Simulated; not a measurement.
# KTe, PBEsol: a self-consistent calculation at fixed positions

Program: an electronic-structure code (development build), plane waves with its own PAW datasets. The cell is a known structure type with other elements put in, at an estimated volume. It was generated, and needn't be a real material.

## Input

Lengths are in Å, energies in eV and positions fractional. Keys for the starting density, mixing and convergence are left out.

```yaml
crystal:
  lattice:
    - [0.0, 3.336701, 3.336701]
    - [3.336701, 0.0, 3.336701]
    - [3.336701, 3.336701, 0.0]
  atoms:
    - { symbol: K, position: [0.0, 0.0, 0.0] }
    - { symbol: Te, position: [0.5, 0.5, 0.5] }
kpoints:
  mp_grid: { grid: [5, 5, 5], shift: [0.0, 0.0, 0.0] }
magnetization:
  spin_polarized: false
scf:
  occupations: { method: methfessel_paxton, width: 0.0203 }
  lower_state_search: "off"
hamiltonian:
  pseudopotentials: { kind: paw }
  xc: pbesol
basis:
  ecutwfc: 420
```

## Result

- Free energy: -8418.1280 eV per cell, -4209.0640 eV per atom (its zero depends on the PAW datasets)
- Energy extrapolated to zero smearing: -8418.1279 eV per cell
- Valence electrons: 25
- k-points at the start of the run: 10
- Spin: not polarised

Electrons near each atom are the smooth valence density's integral over a sphere (radii in Å: K 1.40, Te 1.40). The spheres may overlap, only waves up to 11 Å⁻¹ are summed, and the values aren't ionic charges.

| Atom | Electrons |
|---|---|
| K 1 | 7.88 |
| Te 2 | 14.03 |

Long-wave Fourier components of the smooth valence density, as its integral over the cell times exp(-iG·r), in electrons:

| h k l | d, Å | Re | Im |
|---|---|---|---|
| 0 0 1 | 3.853 | -5.24 | 0.00 |
| 0 1 0 | 3.853 | -5.24 | 0.00 |
| 1 0 0 | 3.853 | -5.24 | 0.00 |
| 1 1 1 | 3.853 | -5.24 | 0.00 |
| 0 1 1 | 3.337 | 15.7 | 0.00 |
| 1 0 1 | 3.337 | 15.7 | 0.00 |
| 1 1 0 | 3.337 | 15.7 | 0.00 |
| 0 1 -1 | 2.359 | 11.2 | 0.00 |
| 1 0 -1 | 2.359 | 11.2 | 0.00 |
| 1 1 2 | 2.359 | 11.2 | 0.00 |
| 1 2 1 | 2.359 | 11.2 | 0.00 |
| 1 -1 0 | 2.359 | 11.2 | 0.00 |
| 2 1 1 | 2.359 | 11.2 | 0.00 |
| 0 1 2 | 2.012 | -3.03 | 0.00 |

This state isn't known to be the ground state.
